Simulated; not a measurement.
# Bi4S7Mn, PBE: a self-consistent calculation at fixed positions

Program: an electronic-structure code (development build), plane waves with its own PAW datasets. The cell is a crystal's, with a point defect. It was generated, and needn't be a real material.

## Input

Lengths are in Å, energies in eV and positions fractional. Keys for the starting density, mixing and convergence are left out.

```yaml
crystal:
  lattice:
    - [0.051274, 3.735915, 0.040397]
    - [6.434956, -1.784551, -0.048848]
    - [3.065154, -0.077502, -11.481342]
  atoms:
    - { symbol: Bi, position: [0.165079, 0.253487, 0.08485] }
    - { symbol: Bi, position: [0.835643, 0.706387, 0.935094] }
    - { symbol: Bi, position: [0.372299, 0.665959, 0.342916] }
    - { symbol: Bi, position: [0.678552, 0.350003, 0.667249] }
    - { symbol: S, position: [0.056658, 0.041876, 0.487101] }
    - { symbol: S, position: [0.011554, 0.003677, 0.279862] }
    - { symbol: S, position: [0.006822, 0.00677, 0.711651] }
    - { symbol: S, position: [0.228295, 0.527647, 0.849904] }
    - { symbol: S, position: [0.717401, 0.441222, 0.149918] }
    - { symbol: S, position: [0.39744, 0.722008, 0.522769] }
    - { symbol: Mn, position: [0.708177, 0.316042, 0.454535] }
    - { symbol: S, position: [0.501749, 0.989739, 0.985137] }
kpoints:
  mp_grid: { grid: [5, 3, 2], shift: [0.5, 0.5, 0.5] }
magnetization:
  spin_polarized: false
scf:
  occupations: { method: fermi_dirac }
  lower_state_search: "off"
hamiltonian:
  pseudopotentials: { kind: paw }
  xc: pbe
basis:
  ecutwfc: 420
```

## Result

- Free energy: -59795.6190 eV per cell, -4982.9682 eV per atom (its zero depends on the PAW datasets)
- Energy extrapolated to zero smearing: -59795.4698 eV per cell
- Valence electrons: 117
- k-points at the start of the run: 15
- Spin: not polarised

Electrons near each atom are the smooth valence density's integral over a sphere (radii in Å: Bi 1.40, S 1.32, Mn 1.40). The spheres may overlap, only waves up to 11 Å⁻¹ are summed, and the values aren't ionic charges.

| Atom | Electrons |
|---|---|
| Bi 1 | 12.95 |
| Bi 2 | 12.83 |
| Bi 3 | 12.93 |
| Bi 4 | 12.70 |
| S 5 | 5.10 |
| S 6 | 5.33 |
| S 7 | 5.14 |
| S 8 | 5.37 |
| S 9 | 5.50 |
| S 10 | 5.37 |
| Mn 11 | 14.23 |
| S 12 | 5.24 |

Long-wave Fourier components of the smooth valence density, as its integral over the cell times exp(-iG·r), in electrons:

| h k l | d, Å | Re | Im |
|---|---|---|---|
| 0 0 1 | 11.466 | -4.90 | -4.34 |
| 0 1 0 | 6.232 | -13.5 | -9.52 |
| 0 1 1 | 6.201 | 2.88 | 6.48 |
| 0 0 2 | 5.733 | 16.9 | 6.01 |
| 0 1 -1 | 4.957 | 2.41 | 8.31 |
| 0 1 2 | 4.910 | -27.9 | -6.58 |
| 0 0 3 | 3.822 | 8.73 | -9.23 |
| 0 1 -2 | 3.756 | 25.2 | -0.56 |
| 0 1 3 | 3.723 | -23.7 | 11.7 |
| 1 0 0 | 3.608 | -0.63 | 9.19 |
| 1 -1 0 | 3.547 | 1.71 | -5.53 |
| 1 0 1 | 3.498 | 0.14 | -5.33 |
| 1 -1 -1 | 3.483 | 5.53 | 3.57 |
| 1 0 -1 | 3.388 | 22.0 | -9.43 |

This state isn't known to be the ground state.
